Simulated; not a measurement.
# FeAlF5, PBE +U: a self-consistent calculation at fixed positions

Program: an electronic-structure code (development build), plane waves with its own PAW datasets. The cell is strained, with displaced atoms. It was generated, and needn't be a real material.

## Input

Lengths are in Å, energies in eV and positions fractional. Keys for the starting density, mixing and convergence are left out.

```yaml
crystal:
  lattice:
    - [-0.037411, -0.020593, 3.656028]
    - [3.766551, -3.282321, 1.806905]
    - [3.754331, 3.222881, -1.885031]
  atoms:
    - { symbol: Fe, position: [0.993658, 0.020994, 0.023858] }
    - { symbol: Al, position: [0.010621, 0.508, 0.490169] }
    - { symbol: F, position: [0.005713, 0.742184, 0.724606] }
    - { symbol: F, position: [0.020629, 0.25859, 0.260429] }
    - { symbol: F, position: [0.460945, 0.517073, 0.47228] }
    - { symbol: F, position: [0.726884, 0.784869, 0.201679] }
    - { symbol: F, position: [0.331427, 0.21647, 0.774674] }
kpoints:
  mp_grid: { grid: [6, 4, 4], shift: [0.5, 0.0, 0.5] }
magnetization:
  spin_polarized: true
scf:
  occupations: { method: fermi_dirac }
hamiltonian:
  pseudopotentials: { kind: paw }
  xc: pbe
  hubbard: { projectors: atomic, sites: [{ species: Fe, l: d, u_eff: 4.83 }] }
basis:
  ecutwfc: 420
```

## Result

- Free energy: -9064.1729 eV per cell, -1294.8818 eV per atom (its zero depends on the PAW datasets)
- Energy extrapolated to zero smearing: -9064.1729 eV per cell
- Valence electrons: 54
- k-points at the start of the run: 48
- Spin: collinear
- Total spin moment of the cell: about 4.0 μB

Electrons near each atom are the smooth valence density's integral over a sphere (radii in Å: Fe 1.40, Al 1.40, F 0.96). The spheres may overlap, only waves up to 11 Å⁻¹ are summed, and the values aren't ionic charges. The spin moments are the program's own, from other spheres that don't overlap.

| Atom | Electrons | Spin moment, μB |
|---|---|---|
| Fe 1 | 15.27 | 3.23 |
| Al 2 | 4.61 | 0.00 |
| F 3 | 6.77 | 0.01 |
| F 4 | 6.84 | 0.05 |
| F 5 | 6.83 | 0.00 |
| F 6 | 6.76 | 0.03 |
| F 7 | 6.75 | 0.03 |

Eigenvalues of the Hubbard occupation matrices (spin up; spin down):

- Fe 1 3d: 0.99 1.00 1.00 1.00 1.00; 0.05 0.06 0.07 0.15 1.00

Long-wave Fourier components of the smooth valence density, as its integral over the cell times exp(-iG·r), in electrons:

| h k l | d, Å | Re | Im |
|---|---|---|---|
| 0 1 0 | 4.949 | 7.74 | -0.97 |
| 0 0 1 | 4.872 | 7.14 | -3.00 |
| 0 1 1 | 3.760 | 18.8 | -2.77 |
| 1 0 -1 | 3.314 | 4.90 | 5.77 |
| 1 1 0 | 3.261 | 4.48 | 2.07 |
| 0 1 -1 | 3.242 | 18.7 | -1.20 |
| 1 1 -1 | 3.200 | 16.3 | -0.41 |
| 1 0 0 | 3.169 | 14.1 | -1.26 |
| 0 2 0 | 2.474 | -3.99 | -3.59 |
| 1 -1 -1 | 2.454 | -7.62 | 4.27 |
| 1 0 -2 | 2.449 | -5.85 | 5.89 |
| 0 0 2 | 2.436 | -3.76 | -3.47 |
| 1 2 0 | 2.424 | -5.42 | -1.45 |
| 1 1 1 | 2.393 | -7.32 | -3.19 |

This state isn't known to be the ground state.
